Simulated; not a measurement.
# SmO6MoBa2, PBE +U: a self-consistent calculation at fixed positions

Program: an electronic-structure code (development build), plane waves with its own PAW datasets. The cell matches entry 4002377 of the Crystallography Open Database, at 1.032 times its volume per atom.

## Input

Lengths are in Å, energies in eV and positions fractional. Keys for the starting density, mixing and convergence are left out.

```yaml
crystal:
  lattice:
    - [0.0, 6.052103, 0.0]
    - [6.052103, 0.0, 0.0]
    - [3.026051, 3.026051, -4.294544]
  atoms:
    - { symbol: Sm, position: [0.5, 0.5, 0.0] }
    - { symbol: O, position: [0.232, 0.232, 0.536] }
    - { symbol: O, position: [0.768, 0.768, 0.464] }
    - { symbol: Mo, position: [0.0, 0.0, 0.0] }
    - { symbol: Ba, position: [0.75, 0.25, 0.5] }
    - { symbol: Ba, position: [0.25, 0.75, 0.5] }
    - { symbol: O, position: [0.2341, 0.2341, 0.0] }
    - { symbol: O, position: [0.2341, 0.7659, 0.0] }
    - { symbol: O, position: [0.7659, 0.7659, 0.0] }
    - { symbol: O, position: [0.7659, 0.2341, 0.0] }
kpoints:
  mp_grid: { grid: [4, 4, 4], shift: [0.0, 0.0, 0.5] }
magnetization:
  spin_polarized: false
scf:
  occupations: { method: fermi_dirac }
hamiltonian:
  pseudopotentials: { kind: paw }
  xc: pbe
  hubbard:
    projectors: all-electron-ortho-atomic
    sites:
      - { species: Mo, l: d, u_eff: 2.73 }
      - { species: Sm, l: f, u_eff: 7.39 }
basis:
  ecutwfc: 420
```

## Result

- Free energy: -28505.9124 eV per cell, -2850.5912 eV per atom (its zero depends on the PAW datasets)
- Energy extrapolated to zero smearing: -28505.8375 eV per cell
- Valence electrons: 86
- k-points at the start of the run: 32 (the crystal's symmetry wasn't imposed)
- Spin: not polarised

Electrons near each atom are the smooth valence density's integral over a sphere (radii in Å: Sm 1.40, O 0.95, Mo 1.40, Ba 1.40). The spheres may overlap, only waves up to 11 Å⁻¹ are summed, and the values aren't ionic charges.

| Atom | Electrons |
|---|---|
| Sm 1 | 14.02 |
| O 2 | 5.68 |
| O 3 | 5.68 |
| Mo 4 | 13.11 |
| Ba 5 | 7.33 |
| Ba 6 | 7.33 |
| O 7 | 5.68 |
| O 8 | 5.68 |
| O 9 | 5.68 |
| O 10 | 5.68 |

Eigenvalues of the Hubbard occupation matrices (for one spin):

- Sm 1 4f: 0.00 0.01 0.01 0.01 0.75 0.99 0.99
- Mo 4 4d: 0.38 0.40 0.41 0.42 0.44

Long-wave Fourier components of the smooth valence density, as its integral over the cell times exp(-iG·r), in electrons:

| h k l | d, Å | Re | Im |
|---|---|---|---|
| 0 1 0 | 4.947 | 1.81 | 0.00 |
| 1 0 0 | 4.947 | 1.80 | 0.00 |
| 0 1 1 | 4.947 | 1.80 | 0.00 |
| 1 0 1 | 4.947 | 1.80 | 0.00 |
| 0 0 1 | 4.295 | 21.1 | 0.00 |
| 1 -1 0 | 4.279 | 21.0 | 0.00 |
| 1 1 1 | 4.279 | 21.0 | 0.00 |
| 1 1 0 | 3.031 | 14.6 | 0.00 |
| 1 -1 1 | 3.031 | 14.6 | 0.00 |
| 1 -1 -1 | 3.031 | 14.6 | 0.00 |
| 1 1 2 | 3.031 | 14.6 | 0.00 |
| 0 2 1 | 3.026 | 14.6 | 0.00 |
| 2 0 1 | 3.026 | 14.6 | 0.00 |
| 0 1 -1 | 2.588 | -2.24 | 0.00 |

This state isn't known to be the ground state.
